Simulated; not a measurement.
# O4Se2Cl5, PBE: a self-consistent calculation at fixed positions

Program: an electronic-structure code (development build), plane waves with its own PAW datasets. The cell is a known structure type with other elements put in, at an estimated volume, with no exact symmetry. It was generated, and needn't be a real material.

## Input

Lengths are in Å, energies in eV and positions fractional. Keys for the starting density, mixing and convergence are left out.

```yaml
crystal:
  lattice:
    - [5.994373, 0.0, 0.0]
    - [-0.54414, 6.219514, 0.0]
    - [-1.449134, 2.612043, 7.509061]
  atoms:
    - { symbol: O, position: [0.126, 0.462, 0.532] }
    - { symbol: Se, position: [0.3456, 0.5362, 0.4391] }
    - { symbol: Cl, position: [0.5956, 0.7019, 0.5981] }
    - { symbol: Cl, position: [0.9508, 0.0316, 0.2733] }
    - { symbol: Cl, position: [0.1546, 0.8725, 0.803] }
    - { symbol: O, position: [0.51, 0.291, 0.439] }
    - { symbol: Cl, position: [0.7808, 0.6601, 0.0717] }
    - { symbol: O, position: [0.856, 0.213, 0.848] }
    - { symbol: O, position: [0.311, 0.741, 0.209] }
    - { symbol: Se, position: [0.0, 0.0, 0.0] }
    - { symbol: Cl, position: [0.3276, 0.2342, 0.0077] }
kpoints:
  mp_grid: { grid: [3, 3, 3], shift: [0.0, 0.5, 0.5] }
magnetization:
  spin_polarized: false
scf:
  occupations: { method: fermi_dirac, width: 0.0845 }
  lower_state_search: "off"
hamiltonian:
  pseudopotentials: { kind: paw }
  xc: pbe
basis:
  ecutwfc: 420
```

## Result

- Free energy: -18594.7927 eV per cell, -1690.4357 eV per atom (its zero depends on the PAW datasets)
- Energy extrapolated to zero smearing: -18594.6486 eV per cell
- Valence electrons: 91
- k-points at the start of the run: 14
- Spin: not polarised

Electrons near each atom are the smooth valence density's integral over a sphere (radii in Å: O 0.95, Se 1.40, Cl 1.28). The spheres may overlap, only waves up to 11 Å⁻¹ are summed, and the values aren't ionic charges.

| Atom | Electrons |
|---|---|
| O 1 | 5.71 |
| Se 2 | 16.40 |
| Cl 3 | 6.11 |
| Cl 4 | 6.06 |
| Cl 5 | 6.05 |
| O 6 | 5.36 |
| Cl 7 | 6.05 |
| O 8 | 5.62 |
| O 9 | 5.44 |
| Se 10 | 15.68 |
| Cl 11 | 6.04 |

Long-wave Fourier components of the smooth valence density, as its integral over the cell times exp(-iG·r), in electrons:

| h k l | d, Å | Re | Im |
|---|---|---|---|
| 0 0 1 | 7.509 | 2.78 | -6.99 |
| 1 0 0 | 5.895 | 8.22 | -15.0 |
| 0 1 0 | 5.874 | -0.03 | 4.13 |
| 0 1 1 | 5.606 | 35.9 | 1.75 |
| 1 0 -1 | 5.045 | 30.6 | 5.41 |
| 1 -1 -1 | 4.397 | 6.24 | -12.3 |
| 1 0 1 | 4.314 | 18.5 | 15.4 |
| 1 -1 0 | 4.222 | 22.0 | 11.8 |
| 1 1 0 | 4.102 | 27.1 | 7.27 |
| 0 1 -1 | 4.029 | 26.5 | -5.78 |
| 1 1 1 | 3.794 | 11.7 | -17.0 |
| 0 1 2 | 3.776 | 2.61 | -7.06 |
| 0 0 2 | 3.755 | 23.4 | 7.93 |
| 1 -1 -2 | 3.475 | 24.0 | 4.61 |

This state isn't known to be the ground state.
